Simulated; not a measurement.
# O6Tl6F2C2, PBE: a self-consistent calculation at fixed positions

Program: an electronic-structure code (development build), plane waves with its own PAW datasets. The cell is strained, with displaced atoms. It was generated, and needn't be a real material.

## Input

Lengths are in Å, energies in eV and positions fractional. Keys for the starting density, mixing and convergence are left out.

```yaml
crystal:
  lattice:
    - [3.795357, 6.418126, 6.4e-05]
    - [-3.728012, 6.439105, 0.014376]
    - [-0.011566, 0.006924, 6.107892]
  atoms:
    - { symbol: O, position: [0.664856, 0.520804, 0.243161] }
    - { symbol: O, position: [0.334257, 0.49261, 0.726481] }
    - { symbol: O, position: [0.81209, 0.178099, 0.260211] }
    - { symbol: O, position: [0.203686, 0.810722, 0.74382] }
    - { symbol: O, position: [0.014435, 0.302772, 0.259266] }
    - { symbol: O, position: [0.000646, 0.692743, 0.758761] }
    - { symbol: Tl, position: [0.23453, 0.924387, 0.263012] }
    - { symbol: Tl, position: [0.76009, 0.085802, 0.756124] }
    - { symbol: Tl, position: [0.843038, 0.74018, 0.252632] }
    - { symbol: Tl, position: [0.156623, 0.255835, 0.737635] }
    - { symbol: F, position: [0.498095, 0.991041, 0.979652] }
    - { symbol: F, position: [0.501554, 0.012141, 0.507101] }
    - { symbol: C, position: [0.826777, 0.32097, 0.249687] }
    - { symbol: C, position: [0.199947, 0.661082, 0.763545] }
    - { symbol: Tl, position: [0.404256, 0.344599, 0.258845] }
    - { symbol: Tl, position: [0.60823, 0.647258, 0.752808] }
kpoints:
  mp_grid: { grid: [3, 3, 3], shift: [0.0, 0.0, 0.0] }
magnetization:
  spin_polarized: false
scf:
  occupations: { method: fermi_dirac }
  lower_state_search: "off"
hamiltonian:
  pseudopotentials: { kind: paw }
  xc: pbe
basis:
  ecutwfc: 420
```

## Result

- Free energy: -74185.3713 eV per cell, -4636.5857 eV per atom (its zero depends on the PAW datasets)
- Energy extrapolated to zero smearing: -74185.3713 eV per cell
- Valence electrons: 136
- k-points at the start of the run: 14
- Spin: not polarised

Electrons near each atom are the smooth valence density's integral over a sphere (radii in Å: O 0.95, Tl 1.40, F 0.96, C 1.06). The spheres may overlap, only waves up to 11 Å⁻¹ are summed, and the values aren't ionic charges.

| Atom | Electrons |
|---|---|
| O 1 | 5.78 |
| O 2 | 6.10 |
| O 3 | 6.21 |
| O 4 | 6.20 |
| O 5 | 5.86 |
| O 6 | 5.79 |
| Tl 7 | 11.15 |
| Tl 8 | 11.13 |
| Tl 9 | 11.13 |
| Tl 10 | 11.13 |
| F 11 | 6.63 |
| F 12 | 6.63 |
| C 13 | 6.26 |
| C 14 | 6.86 |
| Tl 15 | 11.13 |
| Tl 16 | 11.14 |

Long-wave Fourier components of the smooth valence density, as its integral over the cell times exp(-iG·r), in electrons:

| h k l | d, Å | Re | Im |
|---|---|---|---|
| 1 0 0 | 6.500 | -5.14 | -0.23 |
| 0 1 0 | 6.486 | 4.90 | -0.59 |
| 1 1 0 | 6.429 | -4.60 | -0.66 |
| 0 0 1 | 6.108 | -2.84 | 1.18 |
| 0 1 1 | 4.457 | -11.0 | 2.29 |
| 1 0 -1 | 4.456 | -9.52 | 4.22 |
| 1 0 1 | 4.446 | 9.42 | 0.65 |
| 0 1 -1 | 4.437 | 11.1 | 2.46 |
| 1 1 1 | 4.433 | -10.3 | -0.72 |
| 1 1 -1 | 4.423 | 10.1 | -0.43 |
| 1 -1 0 | 3.762 | 1.21 | -0.03 |
| 2 1 0 | 3.728 | 2.69 | -1.41 |
| 1 2 0 | 3.720 | -2.19 | -0.09 |
| 2 0 0 | 3.250 | -10.2 | -0.49 |

This state isn't known to be the ground state.
